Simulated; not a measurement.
# Cu2AlMn, PBE: a self-consistent calculation at fixed positions

Program: an electronic-structure code (development build), plane waves with its own PAW datasets. The cell is a crystal's, with a point defect. It was generated, and needn't be a real material.

## Input

Lengths are in Å, energies in eV and positions fractional. Keys for the starting density, mixing and convergence are left out.

```yaml
crystal:
  lattice:
    - [0.023385, 2.93149, 2.923882]
    - [3.007691, -0.026028, 2.973295]
    - [2.958795, 2.932008, 0.022867]
  atoms:
    - { symbol: Cu, position: [0.911379, 0.997391, 0.007152] }
    - { symbol: Cu, position: [0.233686, 0.259542, 0.225168] }
    - { symbol: Al, position: [0.778837, 0.738649, 0.697686] }
    - { symbol: Mn, position: [0.555466, 0.440965, 0.486085] }
kpoints:
  mp_grid: { grid: [5, 5, 5], shift: [0.0, 0.5, 0.5] }
magnetization:
  spin_polarized: false
scf:
  occupations: { method: fermi_dirac }
  lower_state_search: "off"
hamiltonian:
  pseudopotentials: { kind: paw }
  xc: pbe
basis:
  ecutwfc: 420
```

## Result

- Free energy: -17685.7219 eV per cell, -4421.4305 eV per atom (its zero depends on the PAW datasets)
- Energy extrapolated to zero smearing: -17685.6230 eV per cell
- Valence electrons: 56
- k-points at the start of the run: 63
- Spin: not polarised

Electrons near each atom are the smooth valence density's integral over a sphere (radii in Å: Cu 1.40, Al 1.40, Mn 1.40). The spheres may overlap, only waves up to 11 Å⁻¹ are summed, and the values aren't ionic charges.

| Atom | Electrons |
|---|---|
| Cu 1 | 18.89 |
| Cu 2 | 18.87 |
| Al 3 | 2.42 |
| Mn 4 | 14.71 |

Long-wave Fourier components of the smooth valence density, as its integral over the cell times exp(-iG·r), in electrons:

| h k l | d, Å | Re | Im |
|---|---|---|---|
| 0 1 0 | 3.455 | 3.94 | -18.4 |
| 1 1 1 | 3.415 | -0.75 | 20.8 |
| 0 0 1 | 3.380 | 6.25 | -16.0 |
| 1 0 0 | 3.379 | 4.20 | -2.44 |
| 0 1 1 | 2.971 | 8.88 | 2.60 |
| 1 0 1 | 2.945 | 8.09 | 0.59 |
| 1 1 0 | 2.936 | 7.51 | 7.52 |
| 1 2 1 | 2.114 | 28.7 | 11.3 |
| 1 -1 0 | 2.100 | 27.4 | 2.81 |
| 0 1 -1 | 2.088 | 30.5 | 0.41 |
| 1 1 2 | 2.083 | 28.8 | 10.9 |
| 2 1 1 | 2.070 | 23.9 | 11.9 |
| 1 0 -1 | 2.063 | 28.1 | 2.71 |
| 0 2 1 | 1.806 | 5.44 | 5.50 |

This state isn't known to be the ground state.
